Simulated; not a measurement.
# Al2K2O4, PBE: a self-consistent calculation at fixed positions

Program: an electronic-structure code (development build), plane waves with its own PAW datasets. The cell matches entry 2105208 of the Crystallography Open Database, at 0.993 times its volume per atom.

## Input

Lengths are in Å, energies in eV and positions fractional. Keys for the starting density, mixing and convergence are left out.

```yaml
crystal:
  lattice:
    - [0.0, 3.906733, 3.906733]
    - [3.906733, 0.0, 3.906733]
    - [3.906733, 3.906733, 0.0]
  atoms:
    - { symbol: Al, position: [0.125, 0.125, 0.125] }
    - { symbol: Al, position: [0.875, 0.875, 0.875] }
    - { symbol: K, position: [0.375, 0.375, 0.375] }
    - { symbol: K, position: [0.625, 0.625, 0.625] }
    - { symbol: O, position: [0.0, 0.0, 0.0] }
    - { symbol: O, position: [0.5, 0.0, 0.0] }
    - { symbol: O, position: [0.0, 0.0, 0.5] }
    - { symbol: O, position: [0.0, 0.5, 0.0] }
kpoints:
  mp_grid: { grid: [4, 4, 4], shift: [0.0, 0.0, 0.0] }
magnetization:
  spin_polarized: false
scf:
  occupations: { method: fermi_dirac }
  lower_state_search: "off"
hamiltonian:
  pseudopotentials: { kind: paw }
  xc: pbe
basis:
  ecutwfc: 420
```

## Result

- Free energy: -6429.9092 eV per cell, -803.7387 eV per atom (its zero depends on the PAW datasets)
- Energy extrapolated to zero smearing: -6429.9092 eV per cell
- Valence electrons: 48
- k-points at the start of the run: 8
- Spin: not polarised

Electrons near each atom are the smooth valence density's integral over a sphere (radii in Å: Al 1.40, K 1.40, O 0.95). The spheres may overlap, only waves up to 11 Å⁻¹ are summed, and the values aren't ionic charges.

| Atom | Electrons |
|---|---|
| Al 1 | 5.44 |
| Al 2 | 5.44 |
| K 3 | 7.81 |
| K 4 | 7.81 |
| O 5 | 5.88 |
| O 6 | 5.88 |
| O 7 | 5.88 |
| O 8 | 5.88 |

Long-wave Fourier components of the smooth valence density, as its integral over the cell times exp(-iG·r), in electrons:

| h k l | d, Å | Re | Im |
|---|---|---|---|
| 0 1 0 | 4.511 | 3.56 | 0.00 |
| 1 0 0 | 4.511 | 3.56 | 0.00 |
| 0 0 1 | 4.511 | 3.56 | 0.00 |
| 1 1 1 | 4.511 | -3.56 | 0.00 |
| 1 -1 0 | 2.763 | 9.86 | 0.00 |
| 0 1 -1 | 2.763 | 9.86 | 0.00 |
| 1 0 -1 | 2.763 | 9.86 | 0.00 |
| 1 2 1 | 2.763 | -9.86 | 0.00 |
| 2 1 1 | 2.763 | -9.86 | 0.00 |
| 1 1 2 | 2.763 | -9.86 | 0.00 |
| 1 -1 1 | 2.356 | -12.9 | 0.00 |
| 1 -1 -1 | 2.356 | -12.9 | 0.00 |
| 0 2 1 | 2.356 | 12.9 | 0.00 |
| 1 2 0 | 2.356 | 12.9 | 0.00 |

This state isn't known to be the ground state.
